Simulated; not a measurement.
# C2NH7, revPBE: a self-consistent calculation at fixed positions

Program: an electronic-structure code (development build), plane waves with its own PAW datasets. The system is an isolated atom, molecule or cluster in a periodic box.

## Input

Lengths are in Å, energies in eV and positions fractional. Keys for the starting density, mixing and convergence are left out.

```yaml
crystal:
  lattice:
    - [13.978223, 0.0, 0.0]
    - [0.0, 13.545355, 0.0]
    - [0.0, 0.0, 13.656063]
  atoms:
    - { symbol: C, position: [0.443838347, 0.538723355, 0.530952666] }
    - { symbol: C, position: [0.518611119, 0.474450528, 0.498942589] }
    - { symbol: "N", position: [0.555425907, 0.498740004, 0.401795255] }
    - { symbol: H, position: [0.429418412, 0.527088231, 0.611054332] }
    - { symbol: H, position: [0.37998154, 0.525337361, 0.502903304] }
    - { symbol: H, position: [0.456772176, 0.607875425, 0.526932017] }
    - { symbol: H, position: [0.577912212, 0.463914375, 0.553706029] }
    - { symbol: H, position: [0.488899704, 0.392124575, 0.489386285] }
    - { symbol: H, position: [0.583841339, 0.58111706, 0.419569298] }
    - { symbol: H, position: [0.62001846, 0.468885267, 0.388945668] }
kpoints:
  mp_grid: { grid: [1, 1, 1], shift: [0.0, 0.0, 0.0] }
magnetization:
  spin_polarized: false
scf:
  occupations: { method: methfessel_paxton, width: 0.0239 }
  lower_state_search: "off"
hamiltonian:
  pseudopotentials: { kind: paw }
  xc: revpbe
basis:
  ecutwfc: 420
```

## Result

- Free energy: -1001.0086 eV per cell, -100.1009 eV per atom (its zero depends on the PAW datasets)
- Energy extrapolated to zero smearing: -1001.0086 eV per cell
- Valence electrons: 20
- k-points at the start of the run: 1
- Spin: not polarised

Electrons near each atom are the smooth valence density's integral over a sphere (radii in Å: C 1.06, N 1.02, H 0.66). The spheres may overlap, only waves up to 11 Å⁻¹ are summed, and the values aren't ionic charges.

| Atom | Electrons |
|---|---|
| C 1 | 5.03 |
| C 2 | 4.74 |
| N 3 | 5.30 |
| H 4 | 0.84 |
| H 5 | 1.02 |
| H 6 | 1.07 |
| H 7 | 0.86 |
| H 8 | 0.78 |
| H 9 | 0.72 |
| H 10 | 1.00 |

Long-wave Fourier components of the smooth valence density, as its integral over the cell times exp(-iG·r), in electrons:

| h k l | d, Å | Re | Im |
|---|---|---|---|
| 1 0 0 | 13.978 | -18.1 | 0.91 |
| 0 0 1 | 13.656 | -17.9 | -2.22 |
| 0 1 0 | 13.545 | -18.8 | 0.65 |
| 1 0 1 | 9.768 | 18.2 | 1.47 |
| 1 0 -1 | 9.768 | 14.2 | -2.45 |
| 1 1 0 | 9.727 | 17.7 | -1.45 |
| 1 -1 0 | 9.727 | 16.3 | -0.42 |
| 0 1 1 | 9.617 | 16.5 | 1.60 |
| 0 1 -1 | 9.617 | 17.0 | -2.74 |
| 1 1 1 | 7.923 | -17.5 | -0.76 |
| 1 1 -1 | 7.923 | -14.2 | 2.70 |
| 1 -1 1 | 7.923 | -16.7 | -2.03 |
| 1 -1 -1 | 7.923 | -12.4 | 2.20 |
| 2 0 0 | 6.989 | 13.4 | -1.60 |

This state isn't known to be the ground state.
